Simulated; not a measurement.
# I3Sb2, PBE: a self-consistent calculation at fixed positions

Program: an electronic-structure code (development build), plane waves with its own PAW datasets. The cell is a known structure type with other elements put in, then strained and with its atoms displaced. It was generated, and needn't be a real material.

## Input

Lengths are in Å, energies in eV and positions fractional. Keys for the starting density, mixing and convergence are left out.

```yaml
crystal:
  lattice:
    - [5.63559, 0.049419, -0.036025]
    - [-2.774997, 4.83196, 0.022268]
    - [-0.056955, 0.007768, 8.805108]
  atoms:
    - { symbol: I, position: [0.350569, 0.662659, 0.641461] }
    - { symbol: I, position: [0.671576, 0.341276, 0.373777] }
    - { symbol: Sb, position: [0.328605, 0.668719, 0.211024] }
    - { symbol: Sb, position: [0.680133, 0.343375, 0.770026] }
    - { symbol: I, position: [0.997754, 0.991112, 0.003464] }
kpoints:
  mp_grid: { grid: [4, 4, 2], shift: [0.5, 0.5, 0.0] }
magnetization:
  spin_polarized: false
scf:
  occupations: { method: fermi_dirac }
  lower_state_search: "off"
hamiltonian:
  pseudopotentials: { kind: paw }
  xc: pbe
basis:
  ecutwfc: 420
```

## Result

- Free energy: -35505.7112 eV per cell, -7101.1422 eV per atom (its zero depends on the PAW datasets)
- Energy extrapolated to zero smearing: -35505.6126 eV per cell
- Valence electrons: 81
- k-points at the start of the run: 16
- Spin: not polarised

Electrons near each atom are the smooth valence density's integral over a sphere (radii in Å: I 1.40, Sb 1.40). The spheres may overlap, only waves up to 11 Å⁻¹ are summed, and the values aren't ionic charges.

| Atom | Electrons |
|---|---|
| I 1 | 14.96 |
| I 2 | 14.96 |
| Sb 3 | 12.68 |
| Sb 4 | 12.69 |
| I 5 | 14.95 |

Long-wave Fourier components of the smooth valence density, as its integral over the cell times exp(-iG·r), in electrons:

| h k l | d, Å | Re | Im |
|---|---|---|---|
| 0 0 1 | 8.805 | -0.16 | 0.96 |
| 1 0 0 | 4.911 | -11.4 | 1.48 |
| 0 1 0 | 4.856 | -13.1 | 1.41 |
| 1 -1 0 | 4.837 | -10.5 | -0.01 |
| 0 0 2 | 4.402 | -10.6 | -2.73 |
| 1 0 -1 | 4.308 | 23.3 | -0.92 |
| 1 0 1 | 4.271 | 16.8 | -3.76 |
| 1 -1 -1 | 4.261 | 16.9 | 0.52 |
| 0 1 1 | 4.256 | 22.1 | 1.21 |
| 0 1 -1 | 4.249 | 17.5 | 3.90 |
| 1 -1 1 | 4.218 | 19.1 | 1.34 |
| 1 0 -2 | 3.295 | 44.2 | -0.89 |
| 1 -1 -2 | 3.275 | -4.08 | -1.04 |
| 0 1 2 | 3.265 | 44.9 | -0.76 |

This state isn't known to be the ground state.
